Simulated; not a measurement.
# Ge2Al2Sr3, PBE: a self-consistent calculation at fixed positions

Program: an electronic-structure code (development build), plane waves with its own PAW datasets. The cell is a known structure type with other elements put in, at an estimated volume. It was generated, and needn't be a real material.

## Input

Lengths are in Å, energies in eV and positions fractional. Keys for the starting density, mixing and convergence are left out.

```yaml
crystal:
  lattice:
    - [0.0, 0.0, 4.851732]
    - [4.092549, 0.0, 0.0]
    - [2.046275, 9.548108, -2.425866]
  atoms:
    - { symbol: Ge, position: [0.361, 0.639, 0.722] }
    - { symbol: Ge, position: [0.639, 0.361, 0.278] }
    - { symbol: Al, position: [0.434, 0.066, 0.868] }
    - { symbol: Al, position: [0.566, 0.934, 0.132] }
    - { symbol: Sr, position: [0.0, 0.5, 0.0] }
    - { symbol: Sr, position: [0.185, 0.815, 0.37] }
    - { symbol: Sr, position: [0.815, 0.185, 0.63] }
kpoints:
  mp_grid: { grid: [4, 5, 2], shift: [0.5, 0.5, 0.5] }
magnetization:
  spin_polarized: false
scf:
  occupations: { method: fermi_dirac }
  lower_state_search: "off"
hamiltonian:
  pseudopotentials: { kind: paw }
  xc: pbe
basis:
  ecutwfc: 420
```

## Result

- Free energy: -20301.1467 eV per cell, -2900.1638 eV per atom (its zero depends on the PAW datasets)
- Energy extrapolated to zero smearing: -20301.1124 eV per cell
- Valence electrons: 64
- k-points at the start of the run: 20
- Spin: not polarised

Electrons near each atom are the smooth valence density's integral over a sphere (radii in Å: Ge 1.40, Al 1.40, Sr 1.40). The spheres may overlap, only waves up to 11 Å⁻¹ are summed, and the values aren't ionic charges.

| Atom | Electrons |
|---|---|
| Ge 1 | 13.05 |
| Ge 2 | 13.05 |
| Al 3 | 2.22 |
| Al 4 | 2.22 |
| Sr 5 | 8.09 |
| Sr 6 | 8.04 |
| Sr 7 | 8.04 |

Long-wave Fourier components of the smooth valence density, as its integral over the cell times exp(-iG·r), in electrons:

| h k l | d, Å | Re | Im |
|---|---|---|---|
| 0 0 1 | 9.548 | -4.48 | 0.00 |
| 0 0 2 | 4.774 | -16.7 | 0.00 |
| 1 0 0 | 4.702 | -5.79 | 0.00 |
| 1 0 -1 | 4.702 | -5.79 | 0.00 |
| 0 1 0 | 4.002 | -13.4 | 0.00 |
| 0 1 1 | 4.002 | -13.4 | 0.00 |
| 1 0 1 | 3.859 | 13.3 | 0.00 |
| 1 0 -2 | 3.859 | 13.3 | 0.00 |
| 0 1 2 | 3.442 | 3.46 | 0.00 |
| 0 1 -1 | 3.442 | 3.46 | 0.00 |
| 0 0 3 | 3.183 | 21.9 | 0.00 |
| 1 -1 -1 | 3.128 | 23.6 | 0.00 |
| 1 1 0 | 3.128 | 23.6 | 0.00 |
| 1 0 2 | 3.001 | 19.8 | 0.00 |

This state isn't known to be the ground state.
